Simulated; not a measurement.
# Ba2CaMoO6, PBE: a self-consistent calculation at fixed positions

Program: an electronic-structure code (development build), plane waves with its own PAW datasets. The cell matches entry 1563078 of the Crystallography Open Database, at 0.993 times its volume per atom.

## Input

Lengths are in Å, energies in eV and positions fractional. Keys for the starting density, mixing and convergence are left out.

```yaml
crystal:
  lattice:
    - [0.0, 4.180714, 4.180714]
    - [4.180714, 0.0, 4.180714]
    - [4.180714, 4.180714, 0.0]
  atoms:
    - { symbol: Ba, position: [0.25, 0.25, 0.25] }
    - { symbol: Ba, position: [0.75, 0.75, 0.75] }
    - { symbol: Ca, position: [0.0, 0.0, 0.0] }
    - { symbol: Mo, position: [0.5, 0.5, 0.5] }
    - { symbol: O, position: [0.72814, 0.27186, 0.27186] }
    - { symbol: O, position: [0.27186, 0.72814, 0.27186] }
    - { symbol: O, position: [0.27186, 0.72814, 0.72814] }
    - { symbol: O, position: [0.72814, 0.27186, 0.72814] }
    - { symbol: O, position: [0.27186, 0.27186, 0.72814] }
    - { symbol: O, position: [0.72814, 0.72814, 0.27186] }
kpoints:
  mp_grid: { grid: [4, 4, 4], shift: [0.0, 0.0, 0.0] }
magnetization:
  spin_polarized: false
scf:
  occupations: { method: fermi_dirac }
  lower_state_search: "off"
hamiltonian:
  pseudopotentials: { kind: paw }
  xc: pbe
basis:
  ecutwfc: 420
```

## Result

- Free energy: -22088.5908 eV per cell, -2208.8591 eV per atom (its zero depends on the PAW datasets)
- Energy extrapolated to zero smearing: -22088.5907 eV per cell
- Valence electrons: 80
- k-points at the start of the run: 8
- Spin: not polarised

Electrons near each atom are the smooth valence density's integral over a sphere (radii in Å: Ba 1.40, Ca 1.40, Mo 1.40, O 0.95). The spheres may overlap, only waves up to 11 Å⁻¹ are summed, and the values aren't ionic charges.

| Atom | Electrons |
|---|---|
| Ba 1 | 7.36 |
| Ba 2 | 7.36 |
| Ca 3 | 8.84 |
| Mo 4 | 13.90 |
| O 5 | 5.72 |
| O 6 | 5.72 |
| O 7 | 5.72 |
| O 8 | 5.72 |
| O 9 | 5.72 |
| O 10 | 5.72 |

Long-wave Fourier components of the smooth valence density, as its integral over the cell times exp(-iG·r), in electrons:

| h k l | d, Å | Re | Im |
|---|---|---|---|
| 0 0 1 | 4.827 | -7.38 | 0.00 |
| 0 1 0 | 4.827 | -7.38 | 0.00 |
| 1 0 0 | 4.827 | -7.38 | 0.00 |
| 1 1 1 | 4.827 | -7.38 | 0.00 |
| 0 1 1 | 4.181 | 16.9 | 0.00 |
| 1 0 1 | 4.181 | 16.9 | 0.00 |
| 1 1 0 | 4.181 | 16.9 | 0.00 |
| 0 1 -1 | 2.956 | 11.3 | 0.00 |
| 1 0 -1 | 2.956 | 11.3 | 0.00 |
| 1 1 2 | 2.956 | 11.3 | 0.00 |
| 1 -1 0 | 2.956 | 11.3 | 0.00 |
| 1 2 1 | 2.956 | 11.3 | 0.00 |
| 2 1 1 | 2.956 | 11.3 | 0.00 |
| 0 1 2 | 2.521 | -0.27 | 0.00 |

This state isn't known to be the ground state.
